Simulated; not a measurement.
# Zr2Cr4, a composed functional: a self-consistent calculation at fixed positions

Program: an electronic-structure code (development build), plane waves with its own PAW datasets. The cell is strained, with displaced atoms. It was generated, and needn't be a real material.

## Input

Lengths are in Å, energies in eV and positions fractional. Keys for the starting density, mixing and convergence are left out.

```yaml
crystal:
  lattice:
    - [0.087604, 3.819315, 3.678431]
    - [3.836887, 0.095963, 3.670073]
    - [3.79005, 3.764119, 0.1428]
  atoms:
    - { symbol: Zr, position: [0.01089, 0.996217, 0.996394] }
    - { symbol: Zr, position: [0.262563, 0.281669, 0.197671] }
    - { symbol: Cr, position: [0.639902, 0.594321, 0.644913] }
    - { symbol: Cr, position: [0.130805, 0.616353, 0.594465] }
    - { symbol: Cr, position: [0.669756, 0.569365, 0.127466] }
    - { symbol: Cr, position: [0.650129, 0.138012, 0.625389] }
kpoints:
  mp_grid: { grid: [4, 4, 4], shift: [0.0, 0.0, 0.5] }
magnetization:
  spin_polarized: false
scf:
  occupations: { method: fermi_dirac, width: 0.0246 }
  lower_state_search: "off"
hamiltonian:
  pseudopotentials: { kind: paw }
  xc: { exchange: b88, correlation: vwn5 }
basis:
  ecutwfc: 420
```

## Result

- Free energy: -22123.5643 eV per cell, -3687.2607 eV per atom (its zero depends on the PAW datasets)
- Energy extrapolated to zero smearing: -22123.5596 eV per cell
- Valence electrons: 80
- k-points at the start of the run: 32
- Spin: not polarised

Electrons near each atom are the smooth valence density's integral over a sphere (radii in Å: Zr 1.40, Cr 1.40). The spheres may overlap, only waves up to 11 Å⁻¹ are summed, and the values aren't ionic charges.

| Atom | Electrons |
|---|---|
| Zr 1 | 10.05 |
| Zr 2 | 10.10 |
| Cr 3 | 13.53 |
| Cr 4 | 13.48 |
| Cr 5 | 13.57 |
| Cr 6 | 13.54 |

Long-wave Fourier components of the smooth valence density, as the integral over the cell of the density times exp(-iG·r), in electrons:

| h k l | d, Å | Re | Im |
|---|---|---|---|
| 1 1 1 | 4.403 | -7.47 | -8.00 |
| 1 0 0 | 4.266 | -4.09 | 10.8 |
| 0 1 0 | 4.252 | -14.3 | 2.14 |
| 0 0 1 | 4.178 | -5.59 | 7.60 |
| 0 1 1 | 3.768 | 0.78 | -0.92 |
| 1 0 1 | 3.741 | -2.37 | -2.41 |
| 1 1 0 | 3.599 | 4.38 | 1.41 |
| 1 1 2 | 2.668 | 9.01 | 4.20 |
| 1 2 1 | 2.651 | 9.61 | 6.22 |
| 2 1 1 | 2.648 | 9.34 | -6.36 |
| 1 -1 0 | 2.642 | 8.03 | -5.98 |
| 1 0 -1 | 2.557 | 9.57 | 0.66 |
| 0 1 -1 | 2.542 | 8.91 | -3.19 |
| 1 2 2 | 2.300 | 13.6 | -16.4 |

This state isn't known to be the ground state. Spin polarisation was switched off, and a magnetic state may lie much lower.
